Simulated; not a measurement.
# TbSbBa2O6, PBE +U: a self-consistent calculation at fixed positions

Program: an electronic-structure code (development build), plane waves with its own PAW datasets. The cell is a known structure type with other elements put in, at an estimated volume. It was generated, and needn't be a real material.

## Input

Lengths are in Å, energies in eV and positions fractional. Keys for the starting density, mixing and convergence are left out.

```yaml
crystal:
  lattice:
    - [0.0, 4.26481548, 4.26481548]
    - [4.26481548, 0.0, 4.26481548]
    - [4.26481548, 4.26481548, 0.0]
  atoms:
    - { symbol: Tb, position: [0.0, 0.0, 0.0], spin: 6.0 }
    - { symbol: Sb, position: [0.5, 0.5, 0.5] }
    - { symbol: Ba, position: [0.25, 0.25, 0.25] }
    - { symbol: Ba, position: [0.75, 0.75, 0.75] }
    - { symbol: O, position: [0.732131966, 0.267868034, 0.267868034] }
    - { symbol: O, position: [0.267868034, 0.732131966, 0.732131966] }
    - { symbol: O, position: [0.267868034, 0.732131966, 0.267868034] }
    - { symbol: O, position: [0.732131966, 0.267868034, 0.732131966] }
    - { symbol: O, position: [0.267868034, 0.267868034, 0.732131966] }
    - { symbol: O, position: [0.732131966, 0.732131966, 0.267868034] }
kpoints:
  mp_grid: { grid: [4, 4, 4], shift: [0.0, 0.0, 0.0] }
magnetization:
  spin_polarized: true
scf:
  occupations: { method: fermi_dirac, width: 0.0209 }
hamiltonian:
  pseudopotentials: { kind: paw }
  xc: pbe
  hubbard:
    sites: [{ species: Tb, l: f, u_eff: 2.56 }]
    projectors: all-electron-ortho-atomic
basis:
  ecutwfc: 420
```

## Result

- Free energy: -31742.9962 eV per cell, -3174.2996 eV per atom (its zero depends on the PAW datasets)
- Energy extrapolated to zero smearing: -31742.9962 eV per cell
- Valence electrons: 90
- k-points at the start of the run: 8
- Spin: collinear
- Total spin moment of the cell: about 6.0 μB

Electrons near each atom are the smooth valence density's integral over a sphere (radii in Å: Tb 1.40, Sb 1.40, Ba 1.40, O 0.95). The spheres may overlap, only waves up to 11 Å⁻¹ are summed, and the values aren't ionic charges. The spin moments are the program's own, from other spheres that don't overlap.

| Atom | Electrons | Spin moment, μB |
|---|---|---|
| Tb 1 | 16.88 | 5.85 |
| Sb 2 | 14.04 | 0.00 |
| Ba 3 | 7.35 | 0.00 |
| Ba 4 | 7.35 | 0.00 |
| O 5 | 5.72 | 0.00 |
| O 6 | 5.72 | 0.00 |
| O 7 | 5.72 | 0.00 |
| O 8 | 5.72 | 0.00 |
| O 9 | 5.72 | 0.00 |
| O 10 | 5.72 | 0.00 |

Eigenvalues of the Hubbard occupation matrices (spin up; spin down):

- Tb 1 4f: 1.00 1.00 1.00 1.00 1.00 1.00 1.00; 0.01 0.01 0.01 0.03 0.03 0.03 1.00

Long-wave Fourier components of the smooth valence density, as its integral over the cell times exp(-iG·r), in electrons:

| h k l | d, Å | Re | Im |
|---|---|---|---|
| 0 0 1 | 4.925 | -0.22 | 0.00 |
| 0 1 0 | 4.925 | -0.22 | 0.00 |
| 1 0 0 | 4.925 | -0.22 | 0.00 |
| 1 1 1 | 4.925 | -0.22 | 0.00 |
| 0 1 1 | 4.265 | 24.9 | 0.00 |
| 1 0 1 | 4.265 | 24.9 | 0.00 |
| 1 1 0 | 4.265 | 24.9 | 0.00 |
| 0 1 -1 | 3.016 | 18.5 | 0.00 |
| 1 0 -1 | 3.016 | 18.5 | 0.00 |
| 1 1 2 | 3.016 | 18.5 | 0.00 |
| 1 2 1 | 3.016 | 18.5 | 0.00 |
| 1 -1 0 | 3.016 | 18.5 | 0.00 |
| 2 1 1 | 3.016 | 18.5 | 0.00 |
| 1 2 2 | 2.572 | 3.32 | 0.00 |

This state isn't known to be the ground state. An open f shell has many self-consistent states, and a run often ends in a higher one.
